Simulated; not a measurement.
# Se4N4C4Ca2, PBE: a self-consistent calculation at fixed positions

Program: an electronic-structure code (development build), plane waves with its own PAW datasets. The cell is a known structure type with other elements put in, then strained and with its atoms displaced. It was generated, and needn't be a real material.

## Input

Lengths are in Å, energies in eV and positions fractional. Keys for the starting density, mixing and convergence are left out.

```yaml
crystal:
  lattice:
    - [5.107301, 3.32156, 0.007618]
    - [5.137923, -3.367402, 0.013992]
    - [0.102323, 0.007273, -8.237324]
  atoms:
    - { symbol: Se, position: [0.733499, 0.843984, 0.317265] }
    - { symbol: Se, position: [0.131087, 0.259146, 0.191273] }
    - { symbol: Se, position: [0.267954, 0.126253, 0.671491] }
    - { symbol: Se, position: [0.869547, 0.727805, 0.824777] }
    - { symbol: "N", position: [0.78, 0.351534, 0.536209] }
    - { symbol: "N", position: [0.659229, 0.197562, 0.972223] }
    - { symbol: "N", position: [0.224243, 0.661233, 0.46301] }
    - { symbol: "N", position: [0.331368, 0.773464, 0.048335] }
    - { symbol: C, position: [0.991235, 0.244661, 0.594611] }
    - { symbol: C, position: [0.750024, 0.009916, 0.905306] }
    - { symbol: C, position: [0.017742, 0.721652, 0.388419] }
    - { symbol: C, position: [0.265418, 0.958844, 0.113554] }
    - { symbol: Ca, position: [0.591856, 0.428238, 0.224695] }
    - { symbol: Ca, position: [0.421909, 0.578662, 0.75241] }
kpoints:
  mp_grid: { grid: [3, 3, 3], shift: [0.0, 0.0, 0.0] }
magnetization:
  spin_polarized: false
scf:
  occupations: { method: fermi_dirac }
  lower_state_search: "off"
hamiltonian:
  pseudopotentials: { kind: paw }
  xc: pbe
basis:
  ecutwfc: 420
```

## Result

- Free energy: -28051.6099 eV per cell, -2003.6864 eV per atom (its zero depends on the PAW datasets)
- Energy extrapolated to zero smearing: -28051.6099 eV per cell
- Valence electrons: 120
- k-points at the start of the run: 14
- Spin: not polarised

Electrons near each atom are the smooth valence density's integral over a sphere (radii in Å: Se 1.40, N 1.02, C 1.06, Ca 1.40). The spheres may overlap, only waves up to 11 Å⁻¹ are summed, and the values aren't ionic charges.

| Atom | Electrons |
|---|---|
| Se 1 | 15.43 |
| Se 2 | 15.24 |
| Se 3 | 15.48 |
| Se 4 | 15.40 |
| N 5 | 5.06 |
| N 6 | 5.27 |
| N 7 | 4.99 |
| N 8 | 5.32 |
| C 9 | 4.52 |
| C 10 | 4.74 |
| C 11 | 4.38 |
| C 12 | 4.69 |
| Ca 13 | 8.32 |
| Ca 14 | 8.27 |

Long-wave Fourier components of the smooth valence density, as its integral over the cell times exp(-iG·r), in electrons:

| h k l | d, Å | Re | Im |
|---|---|---|---|
| 0 0 1 | 8.238 | 0.34 | -2.29 |
| 0 1 0 | 5.624 | 3.91 | 2.83 |
| 1 0 0 | 5.577 | 5.80 | 0.24 |
| 1 1 0 | 5.122 | -16.3 | -3.45 |
| 0 1 1 | 4.654 | -2.62 | 2.00 |
| 0 1 -1 | 4.636 | 6.53 | 0.36 |
| 1 0 1 | 4.634 | 2.59 | 2.07 |
| 1 0 -1 | 4.603 | -8.82 | 3.24 |
| 1 1 1 | 4.370 | -0.01 | 4.01 |
| 1 1 -1 | 4.330 | 5.29 | 2.21 |
| 0 0 2 | 4.119 | -28.1 | -2.29 |
| 1 -1 0 | 3.344 | 22.8 | -1.89 |
| 0 1 2 | 3.329 | -33.2 | -2.66 |
| 1 0 2 | 3.325 | -33.4 | 3.90 |

This state isn't known to be the ground state.
